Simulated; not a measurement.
# Li8F8, r2SCAN: a self-consistent calculation at fixed positions

Program: an electronic-structure code (development build), plane waves with its own PAW datasets. The cell is a known structure type with other elements put in, at an estimated volume, with no exact symmetry. It was generated, and needn't be a real material.

## Input

Lengths are in Å, energies in eV and positions fractional. Keys for the starting density, mixing and convergence are left out.

```yaml
crystal:
  lattice:
    - [5.0821278, 0.01137526, -0.0072616]
    - [0.0100665, 4.48329626, 0.00368137]
    - [0.66550267, 0.00825507, 8.29371125]
  atoms:
    - { symbol: Li, position: [0.881743, 0.393597, 0.346379] }
    - { symbol: Li, position: [0.593669, 0.90116, 0.184083] }
    - { symbol: Li, position: [0.111492, 0.645602, 0.647766] }
    - { symbol: Li, position: [0.392155, 0.118049, 0.837405] }
    - { symbol: Li, position: [0.180895, 0.652618, 0.031183] }
    - { symbol: Li, position: [0.328943, 0.122166, 0.495835] }
    - { symbol: Li, position: [0.801147, 0.367046, 0.966837] }
    - { symbol: Li, position: [0.69301, 0.856424, 0.520574] }
    - { symbol: F, position: [0.064019, 0.867443, 0.285087] }
    - { symbol: F, position: [0.442035, 0.364839, 0.216176] }
    - { symbol: F, position: [0.966683, 0.07673, 0.701073] }
    - { symbol: F, position: [0.538356, 0.561143, 0.787001] }
    - { symbol: F, position: [0.19776, 0.160316, 0.112453] }
    - { symbol: F, position: [0.302718, 0.651424, 0.392147] }
    - { symbol: F, position: [0.815914, 0.843592, 0.867298] }
    - { symbol: F, position: [0.700462, 0.321045, 0.622218] }
kpoints:
  mp_grid: { grid: [4, 4, 2], shift: [0.0, 0.5, 0.0] }
magnetization:
  spin_polarized: false
scf:
  occupations: { method: fermi_dirac, width: 0.0362 }
  lower_state_search: "off"
hamiltonian:
  pseudopotentials: { kind: paw }
  xc: r2scan
basis:
  ecutwfc: 500
```

## Result

- Free energy: -8121.5358 eV per cell, -507.5960 eV per atom (its zero depends on the PAW datasets)
- Energy extrapolated to zero smearing: -8121.5358 eV per cell
- Valence electrons: 80
- k-points at the start of the run: 16
- Spin: not polarised

Electrons near each atom are the smooth valence density's integral over a sphere (radii in Å: Li 1.40, F 0.96). The spheres may overlap, only waves up to 11 Å⁻¹ are summed, and the values aren't ionic charges.

| Atom | Electrons |
|---|---|
| Li 1 | 2.36 |
| Li 2 | 2.38 |
| Li 3 | 2.53 |
| Li 4 | 2.45 |
| Li 5 | 2.41 |
| Li 6 | 2.44 |
| Li 7 | 2.40 |
| Li 8 | 2.43 |
| F 9 | 6.70 |
| F 10 | 6.71 |
| F 11 | 6.73 |
| F 12 | 6.71 |
| F 13 | 6.71 |
| F 14 | 6.71 |
| F 15 | 6.70 |
| F 16 | 6.71 |

Long-wave Fourier components of the smooth valence density, as its integral over the cell times exp(-iG·r), in electrons:

| h k l | d, Å | Re | Im |
|---|---|---|---|
| 0 0 1 | 8.295 | -1.70 | 1.02 |
| 1 0 0 | 5.066 | 0.12 | -2.05 |
| 0 1 0 | 4.483 | 0.85 | -0.77 |
| 1 0 1 | 4.483 | -20.0 | 0.08 |
| 1 0 -1 | 4.180 | 20.3 | -1.15 |
| 0 0 2 | 4.147 | -15.9 | -0.91 |
| 0 1 1 | 3.947 | 3.32 | -0.97 |
| 0 1 -1 | 3.941 | 2.29 | -2.00 |
| 1 1 0 | 3.365 | 17.0 | 4.32 |
| 1 -1 0 | 3.350 | 14.8 | -4.68 |
| 1 0 2 | 3.340 | -0.37 | -2.00 |
| 1 1 1 | 3.178 | -6.05 | 2.91 |
| 1 -1 1 | 3.163 | 6.35 | 1.68 |
| 1 0 -2 | 3.092 | 1.74 | 0.32 |

This state isn't known to be the ground state.
